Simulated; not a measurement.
# HgC4F6, r2SCAN: a self-consistent calculation at fixed positions

Program: an electronic-structure code (development build), plane waves with its own PAW datasets. The cell is a slab in vacuum. It was generated, and needn't be a real material.

## Input

Lengths are in Å, energies in eV and positions fractional. Keys for the starting density, mixing and convergence are left out.

```yaml
crystal:
  lattice:
    - [5.096627, 0.0, 0.0]
    - [-2.172658, -6.151991, 0.0]
    - [0.0, 0.0, 21.6876917]
  atoms:
    - { symbol: Hg, position: [0.801695, 0.860816, 0.47434131] }
    - { symbol: C, position: [0.959089, 0.618147, 0.50013747] }
    - { symbol: C, position: [0.659232, 0.100761, 0.43741853] }
    - { symbol: F, position: [0.20025, 0.60228, 0.47198976] }
    - { symbol: F, position: [0.426466, 0.123956, 0.46624804] }
    - { symbol: C, position: [0.847138, 0.480228, 0.54774554] }
    - { symbol: C, position: [0.792047, 0.242033, 0.39192737] }
    - { symbol: F, position: [0.942122, 0.315638, 0.56347451] }
    - { symbol: F, position: [0.180717, 0.021731, 0.60807263] }
    - { symbol: F, position: [0.603498, 0.47484, 0.57563521] }
    - { symbol: F, position: [0.53156, 0.854538, 0.59782735] }
kpoints:
  mp_grid: { grid: [4, 3, 1], shift: [0.0, 0.0, 0.0] }
magnetization:
  spin_polarized: false
scf:
  occupations: { method: fermi_dirac, width: 0.1061 }
  lower_state_search: "off"
hamiltonian:
  pseudopotentials: { kind: paw }
  xc: r2scan
efield:
  axis: 3
  dipole_correction: true
basis:
  ecutwfc: 500
```

## Result

- Free energy: -19674.6478 eV per cell, -1788.6043 eV per atom (its zero depends on the PAW datasets)
- Energy extrapolated to zero smearing: -19674.4745 eV per cell
- Valence electrons: 78
- k-points at the start of the run: 7
- Spin: not polarised

Electrons near each atom are the smooth valence density's integral over a sphere (radii in Å: Hg 1.40, C 1.06, F 0.96). The spheres may overlap, only waves up to 11 Å⁻¹ are summed, and the values aren't ionic charges.

| Atom | Electrons |
|---|---|
| Hg 1 | 18.68 |
| C 2 | 4.47 |
| C 3 | 4.53 |
| F 4 | 6.77 |
| F 5 | 6.78 |
| C 6 | 5.00 |
| C 7 | 3.65 |
| F 8 | 6.79 |
| F 9 | 6.38 |
| F 10 | 6.77 |
| F 11 | 6.41 |

Long-wave Fourier components of the smooth valence density, as its integral over the cell times exp(-iG·r), in electrons:

| h k l | d, Å | Re | Im |
|---|---|---|---|
| 0 0 1 | 21.688 | -71.2 | 5.70 |
| 0 0 2 | 10.844 | 53.5 | -8.28 |
| 0 0 3 | 7.229 | -31.0 | 5.82 |
| 0 1 0 | 6.152 | 9.42 | 6.49 |
| 0 1 1 | 5.918 | -8.46 | -8.39 |
| 0 1 -1 | 5.918 | -7.11 | -5.74 |
| 0 0 4 | 5.422 | 10.8 | 1.57 |
| 0 1 2 | 5.351 | 3.60 | 12.5 |
| 0 1 -2 | 5.351 | 3.92 | 4.43 |
| 1 0 0 | 4.806 | 2.68 | 16.9 |
| 1 0 1 | 4.692 | 0.22 | -17.6 |
| 1 0 -1 | 4.692 | -6.51 | -14.8 |
| 0 1 3 | 4.685 | 3.58 | -18.6 |
| 0 1 -3 | 4.685 | -2.58 | -1.44 |

This state isn't known to be the ground state.
